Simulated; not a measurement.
# Nb3Mn3Ge3, PBE: a self-consistent calculation at fixed positions

Program: an electronic-structure code (development build), plane waves with its own PAW datasets. The cell is a known structure type with other elements put in, then strained and with its atoms displaced. It was generated, and needn't be a real material.

## Input

Lengths are in Å, energies in eV and positions fractional. Keys for the starting density, mixing and convergence are left out.

```yaml
crystal:
  lattice:
    - [6.442792, -0.008958, -0.040725]
    - [-3.229153, 5.501757, -0.023796]
    - [-0.022552, -0.028236, 3.632801]
  atoms:
    - { symbol: Nb, position: [0.597811, 0.00168, 0.501624] }
    - { symbol: Nb, position: [0.405383, 0.408159, 0.483021] }
    - { symbol: Nb, position: [0.015513, 0.590031, 0.501944] }
    - { symbol: Mn, position: [0.257537, 0.99972, 0.003752] }
    - { symbol: Mn, position: [0.753638, 0.763464, 0.99824] }
    - { symbol: Mn, position: [0.003316, 0.239291, 0.993994] }
    - { symbol: Ge, position: [0.331504, 0.666804, 0.996785] }
    - { symbol: Ge, position: [0.658001, 0.326117, 0.014519] }
    - { symbol: Ge, position: [0.012208, 0.012442, 0.493689] }
kpoints:
  mp_grid: { grid: [3, 4, 5], shift: [0.0, 0.0, 0.0] }
magnetization:
  spin_polarized: false
scf:
  occupations: { method: fermi_dirac }
  lower_state_search: "off"
hamiltonian:
  pseudopotentials: { kind: paw }
  xc: pbe
basis:
  ecutwfc: 420
```

## Result

- Free energy: -38240.7508 eV per cell, -4248.9723 eV per atom (its zero depends on the PAW datasets)
- Energy extrapolated to zero smearing: -38240.6149 eV per cell
- Valence electrons: 126
- k-points at the start of the run: 31
- Spin: not polarised

Electrons near each atom are the smooth valence density's integral over a sphere (radii in Å: Nb 1.40, Mn 1.40, Ge 1.40). The spheres may overlap, only waves up to 11 Å⁻¹ are summed, and the values aren't ionic charges.

| Atom | Electrons |
|---|---|
| Nb 1 | 11.47 |
| Nb 2 | 11.47 |
| Nb 3 | 11.39 |
| Mn 4 | 15.00 |
| Mn 5 | 14.89 |
| Mn 6 | 15.02 |
| Ge 7 | 13.74 |
| Ge 8 | 13.61 |
| Ge 9 | 13.84 |

Long-wave Fourier components of the smooth valence density, as its integral over the cell times exp(-iG·r), in electrons:

| h k l | d, Å | Re | Im |
|---|---|---|---|
| 1 -1 0 | 5.566 | 6.27 | 2.11 |
| 1 0 0 | 5.551 | 5.68 | -2.50 |
| 0 1 0 | 5.497 | 8.66 | -1.44 |
| 0 0 1 | 3.632 | 21.0 | -1.60 |
| 2 -1 0 | 3.221 | 9.82 | 9.25 |
| 1 -2 0 | 3.189 | 12.0 | -5.21 |
| 1 1 0 | 3.181 | 10.4 | -5.61 |
| 1 0 -1 | 3.066 | -5.22 | -0.35 |
| 0 1 -1 | 3.053 | -1.11 | 0.39 |
| 1 -1 -1 | 3.046 | -2.06 | 0.36 |
| 1 -1 1 | 3.038 | -5.27 | -1.17 |
| 1 0 1 | 3.014 | -5.04 | 1.77 |
| 0 1 1 | 3.009 | -3.46 | 1.04 |
| 2 -2 0 | 2.783 | 2.26 | 3.22 |

This state isn't known to be the ground state.
